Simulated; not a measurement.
# Tl, r2SCAN: a self-consistent calculation at fixed positions

Program: an electronic-structure code (development build), plane waves with its own PAW datasets. The system is an isolated atom, molecule or cluster in a periodic box.

## Input

Lengths are in Å, energies in eV and positions fractional. Keys for the starting density, mixing and convergence are left out.

```yaml
crystal:
  lattice:
    - [10.973096, 0.0, 0.0]
    - [0.0, 11.761584, 0.0]
    - [0.0, 0.0, 10.02537]
  atoms:
    - { symbol: Tl, position: [0.698162, 0.398889, 0.623331] }
kpoints:
  mp_grid: { grid: [1, 1, 1], shift: [0.0, 0.0, 0.0] }
magnetization:
  spin_polarized: false
scf:
  occupations: { method: cold, width: 0.2115 }
  lower_state_search: "off"
hamiltonian:
  pseudopotentials: { kind: paw }
  xc: r2scan
basis:
  ecutwfc: 500
```

## Result

- Free energy: -11456.1392 eV per cell, -11456.1392 eV per atom (its zero depends on the PAW datasets)
- Energy extrapolated to zero smearing: -11456.0867 eV per cell
- Valence electrons: 13
- k-points at the start of the run: 1
- Spin: not polarised

Electrons near each atom are the smooth valence density's integral over a sphere (radii in Å: Tl 1.40). The spheres may overlap, only waves up to 11 Å⁻¹ are summed, and the values aren't ionic charges.

| Atom | Electrons |
|---|---|
| Tl 1 | 11.14 |

Long-wave Fourier components of the smooth valence density, as its integral over the cell times exp(-iG·r), in electrons:

| h k l | d, Å | Re | Im |
|---|---|---|---|
| 0 1 0 | 11.762 | -9.95 | -7.33 |
| 1 0 0 | 10.973 | -3.92 | 11.6 |
| 0 0 1 | 10.025 | -8.64 | 8.45 |
| 1 1 0 | 8.023 | 9.57 | -6.68 |
| 1 -1 0 | 8.023 | -3.56 | -11.1 |
| 0 1 1 | 7.630 | 11.4 | -1.61 |
| 0 1 -1 | 7.630 | 1.84 | 11.4 |
| 1 0 1 | 7.401 | -4.96 | -10.3 |
| 1 0 -1 | 7.401 | 10.2 | -5.18 |
| 1 1 1 | 6.264 | -2.02 | 10.7 |
| 1 1 -1 | 6.264 | -10.8 | -1.80 |
| 1 -1 1 | 6.264 | 9.67 | 5.11 |
| 1 -1 -1 | 6.264 | -4.91 | 9.77 |
| 0 2 0 | 5.881 | 3.18 | 10.3 |

This state isn't known to be the ground state.
